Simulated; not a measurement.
# O4I2Bi2Ba2, LDA with spin-orbit coupling: a self-consistent calculation at fixed positions

Program: an electronic-structure code (development build), plane waves with its own PAW datasets. The cell is strained, with displaced atoms. It was generated, and needn't be a real material.

## Input

Lengths are in Å, energies in eV and positions fractional. Keys for the starting density, mixing and convergence are left out.

```yaml
crystal:
  lattice:
    - [6.12669, -0.055307, -0.080467]
    - [3.127447, -6.907436, -0.106859]
    - [0.077434, -0.055317, -5.804248]
  atoms:
    - { symbol: O, position: [0.253088, 0.006914, 0.003594] }
    - { symbol: O, position: [0.746409, 0.002152, 0.500393] }
    - { symbol: O, position: [0.752906, 0.993822, 0.003763] }
    - { symbol: O, position: [0.242281, 0.007788, 0.501356] }
    - { symbol: I, position: [0.743988, 0.506585, 0.743798] }
    - { symbol: I, position: [0.250602, 0.496343, 0.254317] }
    - { symbol: Bi, position: [0.07113, 0.858887, 0.757219] }
    - { symbol: Bi, position: [0.934195, 0.13967, 0.250947] }
    - { symbol: Ba, position: [0.395998, 0.198781, 0.758538] }
    - { symbol: Ba, position: [0.610298, 0.79347, 0.25188] }
kpoints:
  mp_grid: { grid: [3, 3, 3], shift: [0.5, 0.5, 0.0] }
magnetization:
  noncollinear: true
  spin_orbit: true
scf:
  occupations: { method: fermi_dirac }
hamiltonian:
  pseudopotentials: { kind: paw_fr }
  xc: lda
basis:
  ecutwfc: 420
```

## Result

- Free energy: -52765.6122 eV per cell, -5276.5612 eV per atom (its zero depends on the PAW datasets)
- Energy extrapolated to zero smearing: -52765.6122 eV per cell
- Valence electrons: 108
- k-points at the start of the run: 14
- Spin: spinor wavefunctions, with every site's spin moment under 0.01 μB

Electrons near each atom are the smooth valence density's integral over a sphere (radii in Å: O 0.95, I 1.40, Bi 1.40, Ba 1.40). The spheres may overlap, only waves up to 11 Å⁻¹ are summed, and the values aren't ionic charges.

| Atom | Electrons |
|---|---|
| O 1 | 5.59 |
| O 2 | 5.56 |
| O 3 | 5.58 |
| O 4 | 5.57 |
| I 5 | 15.13 |
| I 6 | 15.13 |
| Bi 7 | 12.68 |
| Bi 8 | 12.71 |
| Ba 9 | 7.46 |
| Ba 10 | 7.44 |

Long-wave Fourier components of the smooth valence density, as the integral over the cell of the density times exp(-iG·r), in electrons:

| h k l | d, Å | Re | Im |
|---|---|---|---|
| 0 1 0 | 6.878 | 13.6 | 0.06 |
| 0 0 1 | 5.802 | -0.20 | -0.23 |
| 1 1 0 | 5.633 | 9.04 | -0.30 |
| 1 0 0 | 5.558 | 10.2 | -0.14 |
| 0 1 1 | 4.477 | -4.92 | 0.37 |
| 0 1 -1 | 4.394 | 7.35 | 0.34 |
| 1 1 1 | 4.107 | 10.1 | 0.85 |
| 1 0 1 | 4.046 | -9.90 | -1.31 |
| 1 0 -1 | 3.982 | 10.0 | 0.11 |
| 1 1 -1 | 3.979 | -10.5 | 0.29 |
| 1 2 0 | 3.703 | 7.17 | 0.08 |
| 1 -1 0 | 3.639 | 10.1 | -0.20 |
| 0 2 0 | 3.439 | 31.2 | -1.46 |
| 1 2 1 | 3.166 | -45.1 | 0.49 |

This state isn't known to be the ground state.
